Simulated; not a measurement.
# B2O6Li2Cd2, r2SCAN: a self-consistent calculation at fixed positions

Program: an electronic-structure code (development build), plane waves with its own PAW datasets. The cell is a known structure type with other elements put in, at an estimated volume, with no exact symmetry. It was generated, and needn't be a real material.

## Input

Lengths are in Å, energies in eV and positions fractional. Keys for the starting density, mixing and convergence are left out.

```yaml
crystal:
  lattice:
    - [2.03155992, 3.82317523, 2.7017883]
    - [6.31833152, -0.0768105, 0.06765475]
    - [-0.09385554, 0.0670767, -5.27226895]
  atoms:
    - { symbol: B, position: [0.195723, 0.746871, 0.930936] }
    - { symbol: B, position: [0.802418, 0.264866, 0.067204] }
    - { symbol: O, position: [0.376542, 0.818314, 0.86081] }
    - { symbol: O, position: [0.620949, 0.18812, 0.155613] }
    - { symbol: O, position: [0.267551, 0.712364, 0.216766] }
    - { symbol: O, position: [0.729774, 0.302987, 0.774946] }
    - { symbol: Li, position: [0.444248, 0.323485, 0.359931] }
    - { symbol: Li, position: [0.561418, 0.677032, 0.607368] }
    - { symbol: Cd, position: [0.152095, 0.254372, 0.747371] }
    - { symbol: Cd, position: [0.845919, 0.768651, 0.263023] }
    - { symbol: O, position: [0.027824, 0.324776, 0.278429] }
    - { symbol: O, position: [0.963474, 0.685871, 0.717463] }
kpoints:
  mp_grid: { grid: [5, 3, 4], shift: [0.0, 0.0, 0.0] }
magnetization:
  spin_polarized: false
scf:
  occupations: { method: cold, width: 0.116 }
  lower_state_search: "off"
hamiltonian:
  pseudopotentials: { kind: paw }
  xc: r2scan
basis:
  ecutwfc: 500
```

## Result

- Free energy: -20680.5110 eV per cell, -1723.3759 eV per atom (its zero depends on the PAW datasets)
- Energy extrapolated to zero smearing: -20680.5110 eV per cell
- Valence electrons: 88
- k-points at the start of the run: 31
- Spin: not polarised

Electrons near each atom are the smooth valence density's integral over a sphere (radii in Å: B 1.15, O 0.95, Li 1.40, Cd 1.40). The spheres may overlap, only waves up to 11 Å⁻¹ are summed, and the values aren't ionic charges.

| Atom | Electrons |
|---|---|
| B 1 | 5.71 |
| B 2 | 5.36 |
| O 3 | 5.91 |
| O 4 | 5.88 |
| O 5 | 5.95 |
| O 6 | 5.91 |
| Li 7 | 4.17 |
| Li 8 | 4.13 |
| Cd 9 | 18.80 |
| Cd 10 | 18.79 |
| O 11 | 5.97 |
| O 12 | 5.96 |

Long-wave Fourier components of the smooth valence density, as its integral over the cell times exp(-iG·r), in electrons:

| h k l | d, Å | Re | Im |
|---|---|---|---|
| 0 1 0 | 5.651 | -4.35 | 0.14 |
| 0 0 1 | 4.363 | 4.82 | -0.57 |
| 1 0 -1 | 4.359 | -23.8 | -2.38 |
| 1 1 0 | 4.189 | -13.8 | 1.13 |
| 1 1 -1 | 4.022 | -13.8 | 0.45 |
| 0 1 1 | 3.915 | 23.6 | -2.97 |
| 1 0 0 | 3.881 | 16.2 | 0.37 |
| 0 1 -1 | 3.124 | -14.3 | 1.24 |
| 1 -1 -1 | 3.071 | -5.11 | 0.67 |
| 1 2 0 | 3.013 | -14.1 | 2.63 |
| 0 2 0 | 2.826 | -48.8 | 5.21 |
| 1 2 -1 | 2.735 | 9.03 | -0.62 |
| 1 -1 0 | 2.688 | 4.25 | 0.75 |
| 0 2 1 | 2.667 | -1.33 | 0.65 |

This state isn't known to be the ground state.
